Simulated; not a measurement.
# GaNb4S7N, PBE: a self-consistent calculation at fixed positions

Program: an electronic-structure code (development build), plane waves with its own PAW datasets. The cell is a crystal's, with a point defect. It was generated, and needn't be a real material.

## Input

Lengths are in Å, energies in eV and positions fractional. Keys for the starting density, mixing and convergence are left out.

```yaml
crystal:
  lattice:
    - [-0.049736, 4.818149, 4.746934]
    - [4.679816, -0.108958, 4.806156]
    - [4.679514, 4.877069, -0.108656]
  atoms:
    - { symbol: Ga, position: [0.997037, 0.973596, 0.995121] }
    - { symbol: Nb, position: [0.607435, 0.583548, 0.611716] }
    - { symbol: Nb, position: [0.18638, 0.618616, 0.585157] }
    - { symbol: Nb, position: [0.622438, 0.623983, 0.164237] }
    - { symbol: Nb, position: [0.609827, 0.197562, 0.597492] }
    - { symbol: S, position: [0.338892, 0.420648, 0.343105] }
    - { symbol: S, position: [0.897445, 0.357017, 0.370186] }
    - { symbol: S, position: [0.357164, 0.343471, 0.928114] }
    - { symbol: S, position: [0.364761, 0.898025, 0.38126] }
    - { symbol: "N", position: [0.849719, 0.871504, 0.866438] }
    - { symbol: S, position: [0.3982, 0.855759, 0.879651] }
    - { symbol: S, position: [0.85748, 0.863387, 0.406636] }
    - { symbol: S, position: [0.865316, 0.394697, 0.902238] }
kpoints:
  mp_grid: { grid: [3, 3, 3], shift: [0.0, 0.5, 0.0] }
magnetization:
  spin_polarized: false
scf:
  occupations: { method: fermi_dirac, width: 0.1323 }
  lower_state_search: "off"
hamiltonian:
  pseudopotentials: { kind: paw }
  xc: pbe
basis:
  ecutwfc: 420
```

## Result

- Free energy: -28698.7546 eV per cell, -2207.5965 eV per atom (its zero depends on the PAW datasets)
- Energy extrapolated to zero smearing: -28698.6458 eV per cell
- Valence electrons: 112
- k-points at the start of the run: 14
- Spin: not polarised

Electrons near each atom are the smooth valence density's integral over a sphere (radii in Å: Ga 1.40, Nb 1.40, S 1.32, N 1.02). The spheres may overlap, only waves up to 11 Å⁻¹ are summed, and the values aren't ionic charges.

| Atom | Electrons |
|---|---|
| Ga 1 | 12.25 |
| Nb 2 | 11.82 |
| Nb 3 | 11.84 |
| Nb 4 | 11.77 |
| Nb 5 | 11.71 |
| S 6 | 5.74 |
| S 7 | 5.84 |
| S 8 | 5.49 |
| S 9 | 5.71 |
| N 10 | 4.62 |
| S 11 | 5.54 |
| S 12 | 5.54 |
| S 13 | 5.54 |

Long-wave Fourier components of the smooth valence density, as its integral over the cell times exp(-iG·r), in electrons:

| h k l | d, Å | Re | Im |
|---|---|---|---|
| 0 0 1 | 5.617 | -7.58 | 7.73 |
| 0 1 0 | 5.616 | -10.2 | 12.3 |
| 1 0 0 | 5.530 | -8.24 | 10.7 |
| 1 1 1 | 5.453 | -11.8 | -6.56 |
| 1 0 1 | 4.900 | 14.2 | 0.30 |
| 1 1 0 | 4.829 | 18.0 | 1.10 |
| 0 1 1 | 4.704 | 17.8 | 2.63 |
| 0 1 -1 | 3.500 | 11.8 | 0.43 |
| 1 -1 0 | 3.412 | 11.7 | -1.03 |
| 1 0 -1 | 3.388 | 12.2 | 2.19 |
| 2 1 1 | 3.381 | 11.0 | -2.34 |
| 1 1 2 | 3.375 | 10.8 | 0.66 |
| 1 2 1 | 3.352 | 11.8 | 3.81 |
| 1 -1 1 | 2.974 | 20.0 | -7.53 |

This state isn't known to be the ground state.
